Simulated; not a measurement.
# O6CdV2, r2SCAN: a self-consistent calculation at fixed positions

Program: an electronic-structure code (development build), plane waves with its own PAW datasets. The cell is strained, with displaced atoms. It was generated, and needn't be a real material.

## Input

Lengths are in Å, energies in eV and positions fractional. Keys for the starting density, mixing and convergence are left out.

```yaml
crystal:
  lattice:
    - [-0.010284, 3.552634, 0.016374]
    - [4.768672, -1.789805, -0.066745]
    - [2.742689, -0.037235, -6.492855]
  atoms:
    - { symbol: O, position: [0.312564, 0.613698, 0.553604] }
    - { symbol: O, position: [0.720617, 0.390985, 0.435596] }
    - { symbol: Cd, position: [0.983337, 0.003129, 0.992162] }
    - { symbol: V, position: [0.186709, 0.373426, 0.352985] }
    - { symbol: V, position: [0.812915, 0.631036, 0.633708] }
    - { symbol: O, position: [0.329871, 0.662888, 0.114128] }
    - { symbol: O, position: [0.67727, 0.339642, 0.87832] }
    - { symbol: O, position: [0.040561, 0.051659, 0.300782] }
    - { symbol: O, position: [0.968992, 0.933164, 0.698467] }
kpoints:
  mp_grid: { grid: [6, 4, 3], shift: [0.5, 0.0, 0.0] }
magnetization:
  spin_polarized: false
scf:
  occupations: { method: fermi_dirac }
  lower_state_search: "off"
hamiltonian:
  pseudopotentials: { kind: paw }
  xc: r2scan
basis:
  ecutwfc: 500
```

## Result

- Free energy: -17518.6721 eV per cell, -1946.5191 eV per atom (its zero depends on the PAW datasets)
- Energy extrapolated to zero smearing: -17518.6721 eV per cell
- Valence electrons: 82
- k-points at the start of the run: 36
- Spin: not polarised

Electrons near each atom are the smooth valence density's integral over a sphere (radii in Å: O 0.95, Cd 1.40, V 1.40). The spheres may overlap, only waves up to 11 Å⁻¹ are summed, and the values aren't ionic charges.

| Atom | Electrons |
|---|---|
| O 1 | 5.77 |
| O 2 | 5.78 |
| Cd 3 | 18.61 |
| V 4 | 14.01 |
| V 5 | 14.06 |
| O 6 | 5.71 |
| O 7 | 5.69 |
| O 8 | 5.69 |
| O 9 | 5.72 |

Long-wave Fourier components of the smooth valence density, as the integral over the cell of the density times exp(-iG·r), in electrons:

| h k l | d, Å | Re | Im |
|---|---|---|---|
| 0 0 1 | 6.458 | -2.27 | 0.11 |
| 0 1 1 | 4.562 | 14.1 | 0.18 |
| 0 1 0 | 4.365 | -1.44 | 0.50 |
| 0 1 2 | 3.305 | 30.1 | 2.10 |
| 1 -1 0 | 3.292 | 21.6 | 1.55 |
| 1 0 0 | 3.289 | 22.9 | 1.61 |
| 0 0 2 | 3.229 | 10.9 | 1.59 |
| 1 -1 -1 | 3.143 | -8.78 | 1.31 |
| 1 0 1 | 3.115 | -10.1 | 1.13 |
| 0 1 -1 | 3.088 | 30.4 | -1.98 |
| 1 0 -1 | 2.775 | 20.7 | 0.43 |
| 1 -1 1 | 2.761 | 20.1 | 2.68 |
| 1 -1 -2 | 2.514 | 3.78 | 1.57 |
| 1 0 2 | 2.488 | 4.23 | 3.58 |

This state isn't known to be the ground state.
